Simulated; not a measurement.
# PdCoO2, a composed functional: a self-consistent calculation at fixed positions

Program: an electronic-structure code (development build), plane waves with its own PAW datasets. The cell is strained, with displaced atoms. It was generated, and needn't be a real material.

## Input

Lengths are in Å, energies in eV and positions fractional. Keys for the starting density, mixing and convergence are left out.

```yaml
crystal:
  lattice:
    - [1.456141, 2.456547, 0.038265]
    - [-1.457803, 2.457506, 0.009204]
    - [0.061433, -1.580604, 5.960089]
  atoms:
    - { symbol: Pd, position: [0.027507, 0.004385, 0.994654], spin: 1.0 }
    - { symbol: Co, position: [0.514425, 0.514792, 0.499813], spin: -3.0 }
    - { symbol: O, position: [0.095936, 0.194663, 0.324785] }
    - { symbol: O, position: [0.769266, 0.905619, 0.647614] }
kpoints:
  mp_grid: { grid: [4, 4, 2], shift: [0, 0, 0] }
magnetization:
  spin_polarized: true
scf:
  occupations: { method: fermi_dirac, width: 0.0307 }
hamiltonian:
  pseudopotentials: { kind: paw }
  xc:
    exchange: pbe
    correlation: pbe
    exx: { coeff: 0.124, omega: 0.149 }
basis:
  ecutwfc: 420
```

## Result

The hybrid ran on the mesh above. Its free energy and density were then corrected to a 7×7×3 mesh, by adding the change that a PBE run showed between the two meshes.

- Free energy: -13230.9822 eV per cell, -3307.7455 eV per atom (its zero depends on the PAW datasets)
- Valence electrons: 47
- k-points at the start of the run: 20
- Spin: collinear
- Total spin moment of the cell: about -0.1 μB

Electrons near each atom are the smooth valence density's integral over a sphere (radii in Å: Pd 1.40, Co 1.39, O 0.95). The spheres may overlap, only waves up to 11 Å⁻¹ are summed, and the values aren't ionic charges. The spin moments are the program's own, from other spheres that don't overlap.

| Atom | Electrons | Spin moment, μB |
|---|---|---|
| Pd 1 | 17.31 | -0.07 |
| Co 2 | 18.25 | -0.05 |
| O 3 | 5.73 | -0.02 |
| O 4 | 5.84 | 0.03 |

Long-wave Fourier components of the smooth valence density, as its integral over the cell times exp(-iG·r), in electrons:

| h k l | d, Å | Re | Im |
|---|---|---|---|
| 0 0 1 | 5.974 | -5.40 | -0.01 |
| 0 0 2 | 2.987 | 20.2 | 0.15 |
| 1 0 0 | 2.490 | 2.02 | 1.00 |
| 0 1 0 | 2.480 | 2.99 | -0.68 |
| 1 1 -1 | 2.428 | 5.66 | 0.01 |
| 0 1 -1 | 2.419 | 22.7 | -2.64 |
| 1 0 -1 | 2.396 | 23.2 | -1.80 |
| 1 1 0 | 2.381 | 17.2 | -4.08 |
| 1 0 1 | 2.212 | 12.8 | -5.47 |
| 0 1 1 | 2.181 | 12.1 | 0.64 |
| 1 1 -2 | 2.137 | 13.3 | -3.75 |
| 0 1 -2 | 2.062 | -7.44 | 3.06 |
| 1 1 1 | 2.045 | -5.64 | -0.27 |
| 1 0 -2 | 2.028 | -8.17 | -2.40 |

This state isn't known to be the ground state.
